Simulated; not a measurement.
# Ti2O2Cl2, PBE: a self-consistent calculation at fixed positions

Program: an electronic-structure code (development build), plane waves with its own PAW datasets. The cell is a slab in vacuum. It was generated, and needn't be a real material.

## Input

Lengths are in Å, energies in eV and positions fractional. Keys for the starting density, mixing and convergence are left out.

```yaml
crystal:
  lattice:
    - [3.709683, 0.0, 0.0]
    - [0.006088, -8.343848, 0.0]
    - [0.0, 0.0, 11.078386]
  atoms:
    - { symbol: Ti, position: [0.250396, 0.096361, 0.08089] }
    - { symbol: Ti, position: [0.723352, 0.875011, 0.231429] }
    - { symbol: O, position: [0.243856, 0.94047, 0.231741] }
    - { symbol: O, position: [0.757043, 0.049877, 0.074165] }
    - { symbol: Cl, position: [0.234425, 0.318643, 0.23379] }
    - { symbol: Cl, position: [0.754574, 0.677569, 0.070524] }
kpoints:
  mp_grid: { grid: [5, 2, 1], shift: [0.5, 0.5, 0.0] }
magnetization:
  spin_polarized: false
scf:
  occupations: { method: fermi_dirac }
  lower_state_search: "off"
hamiltonian:
  pseudopotentials: { kind: paw }
  xc: pbe
basis:
  ecutwfc: 420
```

## Result

- Free energy: -8298.1113 eV per cell, -1383.0186 eV per atom (its zero depends on the PAW datasets)
- Energy extrapolated to zero smearing: -8297.9539 eV per cell
- Valence electrons: 50
- k-points at the start of the run: 5
- Spin: not polarised

Electrons near each atom are the smooth valence density's integral over a sphere (radii in Å: Ti 1.40, O 0.95, Cl 1.28). The spheres may overlap, only waves up to 11 Å⁻¹ are summed, and the values aren't ionic charges.

| Atom | Electrons |
|---|---|
| Ti 1 | 11.23 |
| Ti 2 | 11.11 |
| O 3 | 5.72 |
| O 4 | 5.72 |
| Cl 5 | 6.13 |
| Cl 6 | 6.15 |

Long-wave Fourier components of the smooth valence density, as its integral over the cell times exp(-iG·r), in electrons:

| h k l | d, Å | Re | Im |
|---|---|---|---|
| 0 0 1 | 11.078 | 24.0 | -35.0 |
| 0 1 0 | 8.344 | 21.9 | 1.74 |
| 0 1 1 | 6.665 | 13.4 | -16.4 |
| 0 1 -1 | 6.665 | 8.75 | 14.5 |
| 0 0 2 | 5.539 | -8.65 | -22.4 |
| 0 1 2 | 4.615 | -4.57 | -15.1 |
| 0 1 -2 | 4.615 | -2.48 | 6.92 |
| 0 2 0 | 4.172 | 4.95 | 0.97 |
| 0 2 1 | 3.904 | 12.5 | -14.0 |
| 0 2 -1 | 3.904 | -4.82 | -8.41 |
| 1 0 0 | 3.710 | -0.40 | -0.06 |
| 0 0 3 | 3.693 | -3.94 | -0.90 |
| 1 0 1 | 3.518 | -1.06 | 1.96 |
| 1 0 -1 | 3.518 | 1.42 | 0.80 |

This state isn't known to be the ground state.
